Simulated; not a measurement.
# Cl12Ru4, a composed functional: a self-consistent calculation at fixed positions

Program: an electronic-structure code (development build), plane waves with its own PAW datasets. The cell is strained, with displaced atoms. It was generated, and needn't be a real material.

## Input

Lengths are in Å, energies in eV and positions fractional. Keys for the starting density, mixing and convergence are left out.

```yaml
crystal:
  lattice:
    - [10.921482, 0.194459, 0.019424]
    - [0.103591, 5.760536, 0.04242]
    - [0.011214, 0.045975, 6.151138]
  atoms:
    - { symbol: Cl, position: [0.601254, 0.195099, 0.604093] }
    - { symbol: Cl, position: [0.913295, 0.279405, 0.597436] }
    - { symbol: Cl, position: [0.100175, 0.753759, 0.395124] }
    - { symbol: Cl, position: [0.391374, 0.726642, 0.401909] }
    - { symbol: Ru, position: [0.257856, 0.04627, 0.289925] }
    - { symbol: Ru, position: [0.246, 0.465118, 0.267068] }
    - { symbol: Ru, position: [0.754628, 0.937419, 0.750989] }
    - { symbol: Ru, position: [0.747607, 0.507945, 0.749687] }
    - { symbol: Cl, position: [0.412309, 0.212528, 0.122872] }
    - { symbol: Cl, position: [0.101666, 0.269736, 0.084356] }
    - { symbol: Cl, position: [0.932443, 0.739399, 0.894972] }
    - { symbol: Cl, position: [0.600337, 0.74567, 0.900941] }
    - { symbol: Cl, position: [0.245861, 0.245293, 0.549715] }
    - { symbol: Cl, position: [0.756129, 0.747932, 0.444183] }
    - { symbol: Cl, position: [0.25408, 0.778054, 0.916219] }
    - { symbol: Cl, position: [0.739456, 0.234233, 0.072591] }
kpoints:
  mp_grid: { grid: [2, 3, 3], shift: [0.0, 0.5, 0.0] }
magnetization:
  spin_polarized: false
scf:
  occupations: { method: fermi_dirac }
  lower_state_search: "off"
hamiltonian:
  pseudopotentials: { kind: paw }
  xc: { exchange: slater, correlation: lyp }
basis:
  ecutwfc: 420
```

## Result

- Free energy: -35157.4520 eV per cell, -2197.3407 eV per atom (its zero depends on the PAW datasets)
- Energy extrapolated to zero smearing: -35157.3081 eV per cell
- Valence electrons: 148
- k-points at the start of the run: 10
- Spin: not polarised

Electrons near each atom are the smooth valence density's integral over a sphere (radii in Å: Cl 1.28, Ru 1.40). The spheres may overlap, only waves up to 11 Å⁻¹ are summed, and the values aren't ionic charges.

| Atom | Electrons |
|---|---|
| Cl 1 | 6.11 |
| Cl 2 | 6.08 |
| Cl 3 | 6.11 |
| Cl 4 | 6.16 |
| Ru 5 | 15.71 |
| Ru 6 | 15.45 |
| Ru 7 | 15.34 |
| Ru 8 | 15.14 |
| Cl 9 | 6.22 |
| Cl 10 | 6.18 |
| Cl 11 | 6.08 |
| Cl 12 | 6.28 |
| Cl 13 | 6.71 |
| Cl 14 | 6.29 |
| Cl 15 | 6.02 |
| Cl 16 | 6.06 |

Long-wave Fourier components of the smooth valence density, as the integral over the cell of the density times exp(-iG·r), in electrons:

| h k l | d, Å | Re | Im |
|---|---|---|---|
| 1 0 0 | 10.916 | 0.62 | -1.49 |
| 0 0 1 | 6.151 | -5.75 | 0.60 |
| 0 1 0 | 5.757 | 0.65 | -0.41 |
| 2 0 0 | 5.458 | -59.1 | -0.96 |
| 1 0 1 | 5.366 | -58.7 | 6.78 |
| 1 0 -1 | 5.351 | 58.2 | 3.11 |
| 1 1 0 | 5.169 | -15.2 | 0.14 |
| 1 -1 0 | 5.019 | 7.30 | -1.93 |
| 0 1 1 | 4.234 | -13.6 | 1.00 |
| 0 1 -1 | 4.173 | 12.4 | 1.10 |
| 2 0 1 | 4.089 | 7.55 | -1.84 |
| 2 0 -1 | 4.076 | 4.78 | -3.04 |
| 2 1 0 | 4.034 | -1.27 | 1.83 |
| 1 1 1 | 3.986 | 4.56 | 2.45 |

This state isn't known to be the ground state.
